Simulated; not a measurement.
# O6MgPd, PBE with spin-orbit coupling: a self-consistent calculation at fixed positions

Program: an electronic-structure code (development build), plane waves with its own PAW datasets. The cell is a known structure type with other elements put in, at an estimated volume. It was generated, and needn't be a real material.

## Input

Lengths are in Å, energies in eV and positions fractional. Keys for the starting density, mixing and convergence are left out.

```yaml
crystal:
  lattice:
    - [2.311767, 4.004091, 0.0]
    - [-2.311767, 4.004091, 0.0]
    - [0.0, -2.669394, 4.171699]
  atoms:
    - { symbol: O, position: [0.244, 0.624, 0.775] }
    - { symbol: O, position: [0.907, 0.244, 0.775] }
    - { symbol: O, position: [0.624, 0.907, 0.775] }
    - { symbol: O, position: [0.756, 0.376, 0.225] }
    - { symbol: O, position: [0.093, 0.756, 0.225] }
    - { symbol: O, position: [0.376, 0.093, 0.225] }
    - { symbol: Mg, position: [0.5, 0.5, 0.5] }
    - { symbol: Pd, position: [0.0, 0.0, 0.0], spin: 1, spin_axis: [0.0, -0.53898, 0.84232] }
kpoints:
  mp_grid: { grid: [5, 5, 4], shift: [0.5, 0.5, 0.0] }
magnetization:
  noncollinear: true
  spin_orbit: true
scf:
  occupations: { method: fermi_dirac }
hamiltonian:
  pseudopotentials: { kind: paw_fr }
  xc: pbe
basis:
  ecutwfc: 420
```

## Result

- Free energy: -12284.0506 eV per cell, -1535.5063 eV per atom (its zero depends on the PAW datasets)
- Energy extrapolated to zero smearing: -12283.9600 eV per cell
- Valence electrons: 64
- k-points at the start of the run: 51
- Spin: spinor wavefunctions
- Total spin moment of the cell: about (0.0, -0.5, 1.0) μB

Electrons near each atom are the smooth valence density's integral over a sphere (radii in Å: O 0.95, Mg 1.40, Pd 1.40). The spheres may overlap, only waves up to 11 Å⁻¹ are summed, and the values aren't ionic charges. The spin moments are the program's own, under a smooth weight round each atom that overlaps its neighbours', so an atom can show some of a neighbour's spin and they needn't add up to the total.

| Atom | Electrons | Spin moment (x, y, z), μB |
|---|---|---|
| O 1 | 5.70 | 0.24, 0.38, -0.05 |
| O 2 | 5.69 | -0.43, -0.19, 0.24 |
| O 3 | 5.69 | 0.17, -0.41, 0.29 |
| O 4 | 5.70 | 0.24, 0.38, -0.05 |
| O 5 | 5.69 | -0.43, -0.19, 0.24 |
| O 6 | 5.69 | 0.17, -0.41, 0.29 |
| Mg 7 | 10.76 | 0.00, -0.02, 0.04 |
| Pd 8 | 21.16 | -0.01, -0.07, 0.15 |

Long-wave Fourier components of the smooth valence density, as its integral over the cell times exp(-iG·r), in electrons:

| h k l | d, Å | Re | Im |
|---|---|---|---|
| 0 0 1 | 4.172 | 10.4 | 0.00 |
| 0 1 0 | 3.814 | 6.80 | 0.00 |
| 1 0 0 | 3.814 | 6.81 | 0.00 |
| 1 1 -1 | 3.814 | 6.81 | 0.00 |
| 0 1 -1 | 3.373 | 22.2 | 0.00 |
| 1 0 -1 | 3.373 | 22.2 | 0.00 |
| 1 1 0 | 3.373 | 22.2 | 0.00 |
| 0 1 1 | 2.465 | 14.2 | 0.00 |
| 1 0 1 | 2.465 | 14.2 | 0.00 |
| 1 1 -2 | 2.465 | 14.2 | 0.00 |
| 1 -1 0 | 2.312 | 4.79 | 0.00 |
| 1 2 -1 | 2.312 | 4.78 | 0.00 |
| 2 1 -1 | 2.312 | 4.78 | 0.00 |
| 0 1 -2 | 2.122 | 1.45 | 0.00 |

This state isn't known to be the ground state.
